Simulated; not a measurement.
# O8InW2Li2, PBE: a self-consistent calculation at fixed positions

Program: an electronic-structure code (development build), plane waves with its own PAW datasets. The cell is a known structure type with other elements put in, at an estimated volume. It was generated, and needn't be a real material.

## Input

Lengths are in Å, energies in eV and positions fractional. Keys for the starting density, mixing and convergence are left out.

```yaml
crystal:
  lattice:
    - [5.089393, 0.0, 0.0]
    - [2.50746, 5.261076, 0.0]
    - [-0.154984, 2.298034, 5.629995]
  atoms:
    - { symbol: O, position: [0.033, 0.2413, 0.9237] }
    - { symbol: O, position: [0.967, 0.7587, 0.0763] }
    - { symbol: In, position: [0.5, 0.0, 0.0] }
    - { symbol: W, position: [0.7374, 0.5335, 0.6644] }
    - { symbol: W, position: [0.2626, 0.4665, 0.3356] }
    - { symbol: O, position: [0.5492, 0.2783, 0.6668] }
    - { symbol: O, position: [0.4508, 0.7217, 0.3332] }
    - { symbol: O, position: [0.9554, 0.726, 0.5409] }
    - { symbol: O, position: [0.0446, 0.274, 0.4591] }
    - { symbol: O, position: [0.4868, 0.7506, 0.8065] }
    - { symbol: O, position: [0.5132, 0.2494, 0.1935] }
    - { symbol: Li, position: [0.977, 0.074, 0.257] }
    - { symbol: Li, position: [0.023, 0.926, 0.743] }
kpoints:
  mp_grid: { grid: [4, 4, 3], shift: [0.5, 0.5, 0.5] }
magnetization:
  spin_polarized: false
scf:
  occupations: { method: gaussian, width: 0.0316 }
  lower_state_search: "off"
hamiltonian:
  pseudopotentials: { kind: paw }
  xc: pbe
basis:
  ecutwfc: 420
```

## Result

- Free energy: -31322.5455 eV per cell, -2409.4266 eV per atom (its zero depends on the PAW datasets)
- Energy extrapolated to zero smearing: -31322.5446 eV per cell
- Valence electrons: 95
- k-points at the start of the run: 24
- Spin: not polarised

Electrons near each atom are the smooth valence density's integral over a sphere (radii in Å: O 0.95, In 1.40, W 1.40, Li 1.40). The spheres may overlap, only waves up to 11 Å⁻¹ are summed, and the values aren't ionic charges.

| Atom | Electrons |
|---|---|
| O 1 | 5.75 |
| O 2 | 5.75 |
| In 3 | 11.63 |
| W 4 | 13.09 |
| W 5 | 13.09 |
| O 6 | 5.71 |
| O 7 | 5.71 |
| O 8 | 5.71 |
| O 9 | 5.71 |
| O 10 | 5.74 |
| O 11 | 5.74 |
| Li 12 | 3.12 |
| Li 13 | 3.12 |

Long-wave Fourier components of the smooth valence density, as its integral over the cell times exp(-iG·r), in electrons:

| h k l | d, Å | Re | Im |
|---|---|---|---|
| 0 0 1 | 5.630 | -3.51 | 0.00 |
| 0 1 0 | 4.871 | -8.97 | 0.00 |
| 0 1 1 | 4.656 | 18.5 | 0.00 |
| 1 1 0 | 4.515 | -8.34 | 0.00 |
| 1 0 0 | 4.505 | -6.88 | 0.00 |
| 1 0 -1 | 3.912 | 8.70 | 0.00 |
| 1 1 1 | 3.820 | 10.5 | 0.00 |
| 1 1 -1 | 3.285 | -22.3 | 0.00 |
| 1 0 1 | 3.222 | -20.8 | 0.00 |
| 0 1 -1 | 3.143 | 20.9 | 0.00 |
| 0 1 2 | 2.972 | 11.7 | 0.00 |
| 1 -1 -1 | 2.860 | -18.9 | 0.00 |
| 1 2 1 | 2.828 | -19.1 | 0.00 |
| 0 0 2 | 2.815 | -1.21 | 0.00 |

This state isn't known to be the ground state.
